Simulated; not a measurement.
# O6Ba2Sb2, r2SCAN: a self-consistent calculation at fixed positions

Program: an electronic-structure code (development build), plane waves with its own PAW datasets. The cell is a known structure type with other elements put in, then strained and with its atoms displaced. It was generated, and needn't be a real material.

## Input

Lengths are in Å, energies in eV and positions fractional. Keys for the starting density, mixing and convergence are left out.

```yaml
crystal:
  lattice:
    - [4.595471, 0.013773, -0.019059]
    - [0.017668, 5.829653, -0.019539]
    - [-2.017538, -0.028369, 6.831294]
  atoms:
    - { symbol: O, position: [0.178806, 0.020022, 0.323414] }
    - { symbol: O, position: [0.806859, 0.507314, 0.688175] }
    - { symbol: O, position: [0.788892, 0.981818, 0.683437] }
    - { symbol: O, position: [0.171639, 0.480171, 0.335219] }
    - { symbol: O, position: [0.657985, 0.239935, 0.10159] }
    - { symbol: O, position: [0.378727, 0.74342, 0.891392] }
    - { symbol: Ba, position: [0.306511, 0.235181, 0.699121] }
    - { symbol: Ba, position: [0.658312, 0.769074, 0.298117] }
    - { symbol: Sb, position: [0.088311, 0.251018, 0.147937] }
    - { symbol: Sb, position: [0.927045, 0.771823, 0.847836] }
kpoints:
  mp_grid: { grid: [4, 3, 3], shift: [0.5, 0.5, 0.5] }
magnetization:
  spin_polarized: false
scf:
  occupations: { method: fermi_dirac }
  lower_state_search: "off"
hamiltonian:
  pseudopotentials: { kind: paw }
  xc: r2scan
basis:
  ecutwfc: 500
```

## Result

- Free energy: -28341.4109 eV per cell, -2834.1411 eV per atom (its zero depends on the PAW datasets)
- Energy extrapolated to zero smearing: -28341.3656 eV per cell
- Valence electrons: 86
- k-points at the start of the run: 18
- Spin: not polarised

Electrons near each atom are the smooth valence density's integral over a sphere (radii in Å: O 0.95, Ba 1.40, Sb 1.40). The spheres may overlap, only waves up to 11 Å⁻¹ are summed, and the values aren't ionic charges.

| Atom | Electrons |
|---|---|
| O 1 | 5.80 |
| O 2 | 5.69 |
| O 3 | 5.91 |
| O 4 | 5.74 |
| O 5 | 5.65 |
| O 6 | 5.59 |
| Ba 7 | 7.34 |
| Ba 8 | 7.33 |
| Sb 9 | 14.04 |
| Sb 10 | 14.14 |

Long-wave Fourier components of the smooth valence density, as its integral over the cell times exp(-iG·r), in electrons:

| h k l | d, Å | Re | Im |
|---|---|---|---|
| 0 0 1 | 6.823 | 9.62 | 0.83 |
| 0 1 0 | 5.830 | 3.17 | -0.69 |
| 0 1 -1 | 4.447 | 16.3 | -0.56 |
| 0 1 1 | 4.418 | -14.7 | 0.43 |
| 1 0 0 | 4.402 | 15.5 | -0.09 |
| 1 0 -1 | 4.305 | 15.9 | 1.31 |
| 1 1 0 | 3.519 | -11.6 | -0.59 |
| 1 -1 0 | 3.506 | 11.5 | 2.84 |
| 1 1 -1 | 3.476 | 18.9 | -0.97 |
| 1 -1 -1 | 3.450 | -16.5 | -0.35 |
| 0 0 2 | 3.411 | -22.4 | 0.99 |
| 1 0 1 | 3.293 | -9.33 | 0.16 |
| 1 0 -2 | 3.174 | -16.0 | -1.57 |
| 0 1 -2 | 2.953 | 26.1 | -0.95 |

This state isn't known to be the ground state.
